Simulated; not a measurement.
# Be15O16, r2SCAN: a self-consistent calculation at fixed positions

Program: an electronic-structure code (development build), plane waves with its own PAW datasets. The cell is a crystal's, with a point defect. It was generated, and needn't be a real material.

## Input

Lengths are in Å, energies in eV and positions fractional. Keys for the starting density, mixing and convergence are left out.

```yaml
crystal:
  lattice:
    - [5.43233138, 0.0, 0.0]
    - [-2.71616569, 4.70453698, 0.0]
    - [0.0, 0.0, 8.77321518]
  atoms:
    - { symbol: Be, position: [0.166666667, 0.833333333, 0.5] }
    - { symbol: Be, position: [0.166666667, 0.333333333, 0.0] }
    - { symbol: Be, position: [0.166666667, 0.333333333, 0.5] }
    - { symbol: Be, position: [0.666666667, 0.833333333, 0.0] }
    - { symbol: Be, position: [0.666666667, 0.833333333, 0.5] }
    - { symbol: Be, position: [0.666666667, 0.333333333, 0.0] }
    - { symbol: Be, position: [0.666666667, 0.333333333, 0.5] }
    - { symbol: Be, position: [0.333333333, 0.666666667, 0.25] }
    - { symbol: Be, position: [0.333333333, 0.666666667, 0.75] }
    - { symbol: Be, position: [0.333333333, 0.166666667, 0.25] }
    - { symbol: Be, position: [0.333333333, 0.166666667, 0.75] }
    - { symbol: Be, position: [0.833333333, 0.666666667, 0.25] }
    - { symbol: Be, position: [0.833333333, 0.666666667, 0.75] }
    - { symbol: Be, position: [0.833333333, 0.166666667, 0.25] }
    - { symbol: Be, position: [0.833333333, 0.166666667, 0.75] }
    - { symbol: O, position: [0.166666667, 0.833333333, 0.1895], spin: 0.25 }
    - { symbol: O, position: [0.166666667, 0.833333333, 0.6895] }
    - { symbol: O, position: [0.166666667, 0.333333333, 0.1895] }
    - { symbol: O, position: [0.166666667, 0.333333333, 0.6895] }
    - { symbol: O, position: [0.666666667, 0.833333333, 0.1895] }
    - { symbol: O, position: [0.666666667, 0.833333333, 0.6895] }
    - { symbol: O, position: [0.666666667, 0.333333333, 0.1895] }
    - { symbol: O, position: [0.666666667, 0.333333333, 0.6895] }
    - { symbol: O, position: [0.333333333, 0.666666667, 0.4395] }
    - { symbol: O, position: [0.333333333, 0.666666667, 0.9395], spin: 0.25 }
    - { symbol: O, position: [0.333333333, 0.166666667, 0.4395] }
    - { symbol: O, position: [0.333333333, 0.166666667, 0.9395], spin: 0.25 }
    - { symbol: O, position: [0.833333333, 0.666666667, 0.4395] }
    - { symbol: O, position: [0.833333333, 0.666666667, 0.9395], spin: 0.25 }
    - { symbol: O, position: [0.833333333, 0.166666667, 0.4395] }
    - { symbol: O, position: [0.833333333, 0.166666667, 0.9395] }
kpoints:
  mp_grid: { grid: [4, 4, 2], shift: [0.0, 0.0, 0.5] }
magnetization:
  spin_polarized: true
scf:
  occupations: { method: fermi_dirac, width: 0.014 }
hamiltonian:
  pseudopotentials: { kind: paw }
  xc: r2scan
basis:
  ecutwfc: 500
total_charge: -1
```

## Result

- Free energy: -10535.3092 eV per cell, -339.8487 eV per atom (its zero depends on the PAW datasets)
- Energy extrapolated to zero smearing: -10535.3064 eV per cell
- Valence electrons: 127
- k-points at the start of the run: 5
- Spin: collinear
- Total spin moment of the cell: about 1.0 μB

Electrons near each atom are the smooth valence density's integral over a sphere (radii in Å: Be 1.31, O 0.95). The spheres may overlap, only waves up to 11 Å⁻¹ are summed, and the values aren't ionic charges. The spin moments are the program's own, from other spheres that don't overlap.

| Atom | Electrons | Spin moment, μB |
|---|---|---|
| Be 1 | 4.33 | 0.00 |
| Be 2 | 4.29 | 0.00 |
| Be 3 | 4.33 | 0.00 |
| Be 4 | 4.29 | 0.00 |
| Be 5 | 4.33 | 0.00 |
| Be 6 | 4.29 | 0.00 |
| Be 7 | 4.33 | 0.00 |
| Be 8 | 4.33 | 0.00 |
| Be 9 | 4.31 | 0.00 |
| Be 10 | 4.33 | 0.00 |
| Be 11 | 4.31 | 0.00 |
| Be 12 | 4.33 | 0.00 |
| Be 13 | 4.31 | 0.00 |
| Be 14 | 4.32 | 0.00 |
| Be 15 | 4.31 | 0.00 |
| O 16 | 5.87 | 0.05 |
| O 17 | 5.97 | 0.01 |
| O 18 | 5.97 | 0.00 |
| O 19 | 5.97 | 0.00 |
| O 20 | 5.97 | 0.00 |
| O 21 | 5.97 | 0.00 |
| O 22 | 5.97 | 0.00 |
| O 23 | 5.97 | 0.00 |
| O 24 | 5.97 | 0.00 |
| O 25 | 5.79 | 0.26 |
| O 26 | 5.97 | 0.00 |
| O 27 | 5.79 | 0.26 |
| O 28 | 5.97 | 0.00 |
| O 29 | 5.79 | 0.26 |
| O 30 | 5.97 | 0.00 |
| O 31 | 5.97 | 0.00 |

Long-wave Fourier components of the smooth valence density, as its integral over the cell times exp(-iG·r), in electrons:

| h k l | d, Å | Re | Im |
|---|---|---|---|
| 0 0 1 | 8.773 | -1.49 | -0.08 |
| 1 0 0 | 4.705 | -0.49 | 0.82 |
| 1 -1 0 | 4.705 | 0.49 | 0.82 |
| 0 1 0 | 4.705 | -0.49 | -0.82 |
| 0 0 2 | 4.387 | -1.05 | -0.05 |
| 1 0 1 | 4.146 | -0.52 | 0.72 |
| 1 0 -1 | 4.146 | -0.36 | 0.82 |
| 1 -1 1 | 4.146 | 0.36 | 0.82 |
| 1 -1 -1 | 4.146 | 0.52 | 0.72 |
| 0 1 1 | 4.146 | -0.36 | -0.82 |
| 0 1 -1 | 4.146 | -0.52 | -0.72 |
| 0 1 2 | 3.208 | -0.27 | -0.59 |
| 0 1 -2 | 3.208 | -0.36 | -0.53 |
| 1 0 2 | 3.208 | -0.36 | 0.53 |

This state isn't known to be the ground state.
